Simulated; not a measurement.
# Al2HgSe4, PBEsol: a self-consistent calculation at fixed positions

Program: an electronic-structure code (development build), plane waves with its own PAW datasets. The cell is a slab in vacuum. It was generated, and needn't be a real material.

## Input

Lengths are in Å, energies in eV and positions fractional. Keys for the starting density, mixing and convergence are left out.

```yaml
crystal:
  lattice:
    - [8.291198, 0.0, 0.0]
    - [0.045259, -6.817889, 0.0]
    - [0.0, 0.0, 18.27798657]
  atoms:
    - { symbol: Al, position: [0.413319, 0.738223, 0.52157682] }
    - { symbol: Hg, position: [0.658473, 0.230125, 0.53495972] }
    - { symbol: Se, position: [0.154011, 0.878171, 0.50044472] }
    - { symbol: Se, position: [0.420828, 0.404604, 0.46504028] }
    - { symbol: Se, position: [0.70417, 0.855264, 0.49451145] }
    - { symbol: Se, position: [0.934522, 0.414804, 0.49048799] }
    - { symbol: Al, position: [0.193842, 0.189256, 0.52385352] }
kpoints:
  mp_grid: { grid: [2, 3, 1], shift: [0.0, 0.0, 0.0] }
magnetization:
  spin_polarized: false
scf:
  occupations: { method: fermi_dirac, width: 0.0309 }
  lower_state_search: "off"
hamiltonian:
  pseudopotentials: { kind: paw }
  xc: pbesol
efield:
  axis: 3
  dipole_correction: true
  amplitude: 0.184
basis:
  ecutwfc: 420
```

## Result

- Free energy: -36413.5081 eV per cell, -5201.9297 eV per atom (its zero depends on the PAW datasets)
- Energy extrapolated to zero smearing: -36413.5081 eV per cell
- Valence electrons: 90
- k-points at the start of the run: 4
- Spin: not polarised

Electrons near each atom are the smooth valence density's integral over a sphere (radii in Å: Al 1.40, Hg 1.40, Se 1.40). The spheres may overlap, only waves up to 11 Å⁻¹ are summed, and the values aren't ionic charges.

| Atom | Electrons |
|---|---|
| Al 1 | 1.89 |
| Hg 2 | 18.52 |
| Se 3 | 15.09 |
| Se 4 | 14.95 |
| Se 5 | 14.80 |
| Se 6 | 14.77 |
| Al 7 | 1.99 |

Long-wave Fourier components of the smooth valence density, as its integral over the cell times exp(-iG·r), in electrons:

| h k l | d, Å | Re | Im |
|---|---|---|---|
| 0 0 1 | 18.278 | -87.7 | 0.06 |
| 0 0 2 | 9.139 | 81.2 | 0.06 |
| 1 0 0 | 8.291 | -6.23 | 13.4 |
| 1 0 1 | 7.551 | 1.95 | -13.1 |
| 1 0 -1 | 7.551 | 9.24 | -13.1 |
| 0 1 0 | 6.818 | -2.30 | -11.7 |
| 0 1 1 | 6.388 | 3.95 | 14.5 |
| 0 1 -1 | 6.388 | 0.15 | 7.27 |
| 1 0 2 | 6.141 | 3.05 | 12.2 |
| 1 0 -2 | 6.141 | -10.7 | 12.2 |
| 0 0 3 | 6.093 | -71.7 | -0.46 |
| 0 1 2 | 5.465 | -4.91 | -15.5 |
| 0 1 -2 | 5.465 | 2.20 | -1.89 |
| 1 1 0 | 5.283 | 11.3 | 11.8 |

This state isn't known to be the ground state.
